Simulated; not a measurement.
# Na12Cl11S, r2SCAN: a self-consistent calculation at fixed positions

Program: an electronic-structure code (development build), plane waves with its own PAW datasets. The cell is a crystal's, with a point defect. It was generated, and needn't be a real material.

## Input

Lengths are in Å, energies in eV and positions fractional. Keys for the starting density, mixing and convergence are left out.

```yaml
crystal:
  lattice:
    - [0.0, 5.59216305, 5.59216305]
    - [5.59216305, 0.0, 5.59216305]
    - [8.38824458, 8.38824458, 0.0]
  atoms:
    - { symbol: Na, position: [0.0, 0.0, 0.0] }
    - { symbol: Na, position: [0.0, 0.0, 0.333333333] }
    - { symbol: Na, position: [0.000144221, 0.000144221, 0.66657052] }
    - { symbol: Na, position: [0.000144221, 0.499855779, 9.6147e-05] }
    - { symbol: Na, position: [0.0, 0.5, 0.333333333] }
    - { symbol: Na, position: [0.000144221, 0.499855779, 0.66657052] }
    - { symbol: Na, position: [0.499855779, 0.000144221, 9.6147e-05] }
    - { symbol: Na, position: [0.5, 0.0, 0.333333333] }
    - { symbol: Na, position: [0.499855779, 0.000144221, 0.66657052] }
    - { symbol: Na, position: [0.499855779, 0.499855779, 9.6147e-05] }
    - { symbol: Na, position: [0.5, 0.5, 0.333333333] }
    - { symbol: Na, position: [0.5, 0.5, 0.666666667] }
    - { symbol: Cl, position: [0.25, 0.25, 0.166666667] }
    - { symbol: Cl, position: [0.25, 0.25, 0.5] }
    - { symbol: Cl, position: [0.25, 0.25, 0.833333333] }
    - { symbol: Cl, position: [0.25, 0.75, 0.166666667] }
    - { symbol: Cl, position: [0.25, 0.75, 0.5] }
    - { symbol: Cl, position: [0.25, 0.75, 0.833333333] }
    - { symbol: Cl, position: [0.75, 0.25, 0.166666667] }
    - { symbol: Cl, position: [0.75, 0.25, 0.5] }
    - { symbol: Cl, position: [0.75, 0.25, 0.833333333] }
    - { symbol: Cl, position: [0.75, 0.75, 0.166666667] }
    - { symbol: Cl, position: [0.75, 0.75, 0.5] }
    - { symbol: S, position: [0.75, 0.75, 0.833333333], spin: 1.0 }
kpoints:
  mp_grid: { grid: [3, 3, 2], shift: [0.5, 0.5, 0.5] }
magnetization:
  spin_polarized: true
scf:
  occupations: { method: fermi_dirac, width: 0.0359 }
hamiltonian:
  pseudopotentials: { kind: paw }
  xc: r2scan
basis:
  ecutwfc: 500
```

## Result

- Free energy: -30734.6381 eV per cell, -1280.6099 eV per atom (its zero depends on the PAW datasets)
- Energy extrapolated to zero smearing: -30734.6381 eV per cell
- Valence electrons: 191
- k-points at the start of the run: 6
- Spin: collinear
- Total spin moment of the cell: about 1.0 μB

Electrons near each atom are the smooth valence density's integral over a sphere (radii in Å: Na 1.40, Cl 1.28, S 1.32). The spheres may overlap, only waves up to 11 Å⁻¹ are summed, and the values aren't ionic charges. The spin moments are the program's own, from other spheres that don't overlap.

| Atom | Electrons | Spin moment, μB |
|---|---|---|
| Na 1 | 8.27 | 0.00 |
| Na 2 | 8.27 | 0.00 |
| Na 3 | 8.29 | 0.00 |
| Na 4 | 8.28 | 0.01 |
| Na 5 | 8.27 | 0.00 |
| Na 6 | 8.28 | 0.01 |
| Na 7 | 8.28 | 0.01 |
| Na 8 | 8.27 | 0.00 |
| Na 9 | 8.28 | 0.01 |
| Na 10 | 8.29 | 0.00 |
| Na 11 | 8.27 | 0.00 |
| Na 12 | 8.27 | 0.00 |
| Cl 13 | 6.27 | 0.00 |
| Cl 14 | 6.27 | 0.00 |
| Cl 15 | 6.27 | 0.00 |
| Cl 16 | 6.27 | 0.00 |
| Cl 17 | 6.27 | 0.00 |
| Cl 18 | 6.26 | 0.01 |
| Cl 19 | 6.27 | 0.00 |
| Cl 20 | 6.27 | 0.00 |
| Cl 21 | 6.26 | 0.01 |
| Cl 22 | 6.26 | 0.02 |
| Cl 23 | 6.26 | 0.02 |
| S 24 | 5.13 | 0.67 |

Long-wave Fourier components of the smooth valence density, as its integral over the cell times exp(-iG·r), in electrons:

| h k l | d, Å | Re | Im |
|---|---|---|---|
| 0 0 1 | 9.686 | -0.51 | -0.88 |
| 1 1 1 | 6.849 | 0.51 | 0.88 |
| 1 0 1 | 6.457 | 0.90 | -0.52 |
| 0 1 1 | 6.457 | 0.90 | -0.52 |
| 0 1 0 | 6.457 | 0.00 | -1.14 |
| 1 0 0 | 6.457 | 0.00 | -1.14 |
| 1 1 2 | 5.592 | -0.47 | 0.81 |
| 1 1 0 | 5.592 | 1.10 | 0.00 |
| 0 0 2 | 4.843 | 0.52 | -0.90 |
| 1 0 2 | 4.698 | 0.83 | 0.48 |
| 0 1 2 | 4.698 | 0.83 | 0.48 |
| 0 1 -1 | 4.698 | -0.97 | -0.56 |
| 1 0 -1 | 4.698 | -0.97 | -0.56 |
| 1 1 3 | 3.954 | -0.79 | 0.00 |

This state isn't known to be the ground state.
